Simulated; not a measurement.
# Se4S4GaSrCu2, revPBE: a self-consistent calculation at fixed positions

Program: an electronic-structure code (development build), plane waves with its own PAW datasets. The cell is a stack of two films. It was generated, and needn't be a real material.

## Input

Lengths are in Å, energies in eV and positions fractional. Keys for the starting density, mixing and convergence are left out.

```yaml
crystal:
  lattice:
    - [4.077261, -0.006687, 0.005915]
    - [2.04442, -3.505852, 0.015129]
    - [0.026235, -0.062336, 17.635401]
  atoms:
    - { symbol: Se, position: [0.518581, 0.895813, 0.118095], spin: 0.0 }
    - { symbol: Se, position: [0.85967, 0.264781, 0.27585], spin: 0.0 }
    - { symbol: Se, position: [0.209213, 0.595894, 0.442962], spin: 0.0 }
    - { symbol: Se, position: [0.506147, 0.911298, 0.585032], spin: 0.0 }
    - { symbol: S, position: [0.858895, 0.223505, 0.038189], spin: 0.0 }
    - { symbol: S, position: [0.238531, 0.561025, 0.194126], spin: 0.0 }
    - { symbol: S, position: [0.517431, 0.923282, 0.361768], spin: 0.0 }
    - { symbol: S, position: [0.86281, 0.280704, 0.506023], spin: 0.0 }
    - { symbol: Ga, position: [0.792231, 0.60523, 0.729835], spin: 0.0 }
    - { symbol: Sr, position: [0.122637, 0.018086, 0.888644], spin: 0.0 }
    - { symbol: Cu, position: [0.402557, 0.324547, 0.74912], spin: 1.0 }
    - { symbol: Cu, position: [0.085094, 0.946499, 0.70548], spin: 1.0 }
kpoints:
  mp_grid: { grid: [5, 5, 1], shift: [0.5, 0.0, 0.0] }
magnetization:
  spin_polarized: true
scf:
  occupations: { method: fermi_dirac }
hamiltonian:
  pseudopotentials: { kind: paw }
  xc: revpbe
basis:
  ecutwfc: 420
```

## Result

- Free energy: -46102.1043 eV per cell, -3841.8420 eV per atom (its zero depends on the PAW datasets)
- Energy extrapolated to zero smearing: -46102.0045 eV per cell
- Valence electrons: 149
- k-points at the start of the run: 13
- Spin: collinear, with every site's spin moment under 0.01 μB

Electrons near each atom are the smooth valence density's integral over a sphere (radii in Å: Se 1.40, S 1.32, Ga 1.40, Sr 1.40, Cu 1.40). The spheres may overlap, only waves up to 11 Å⁻¹ are summed, and the values aren't ionic charges.

| Atom | Electrons |
|---|---|
| Se 1 | 14.66 |
| Se 2 | 14.71 |
| Se 3 | 14.81 |
| Se 4 | 14.82 |
| S 5 | 5.14 |
| S 6 | 5.09 |
| S 7 | 5.04 |
| S 8 | 5.14 |
| Ga 9 | 12.48 |
| Sr 10 | 8.02 |
| Cu 11 | 18.89 |
| Cu 12 | 18.82 |

Long-wave Fourier components of the smooth valence density, as its integral over the cell times exp(-iG·r), in electrons:

| h k l | d, Å | Re | Im |
|---|---|---|---|
| 0 0 1 | 17.635 | -20.7 | 21.0 |
| 0 0 2 | 8.818 | -33.4 | -19.0 |
| 0 0 3 | 5.878 | 4.43 | -33.2 |
| 0 0 4 | 4.409 | 22.8 | 12.9 |
| 1 1 0 | 3.529 | 3.50 | -9.18 |
| 0 0 5 | 3.527 | -29.3 | 17.5 |
| 1 0 0 | 3.519 | -4.62 | -9.46 |
| 0 1 0 | 3.502 | 13.7 | 1.31 |
| 1 1 1 | 3.464 | -8.78 | -7.86 |
| 1 1 -1 | 3.456 | 6.36 | -7.02 |
| 1 0 -1 | 3.451 | -14.3 | 6.31 |
| 1 0 1 | 3.450 | 11.7 | 7.03 |
| 0 1 1 | 3.440 | 4.24 | -1.04 |
| 0 1 -1 | 3.431 | 9.41 | -14.1 |

This state isn't known to be the ground state.
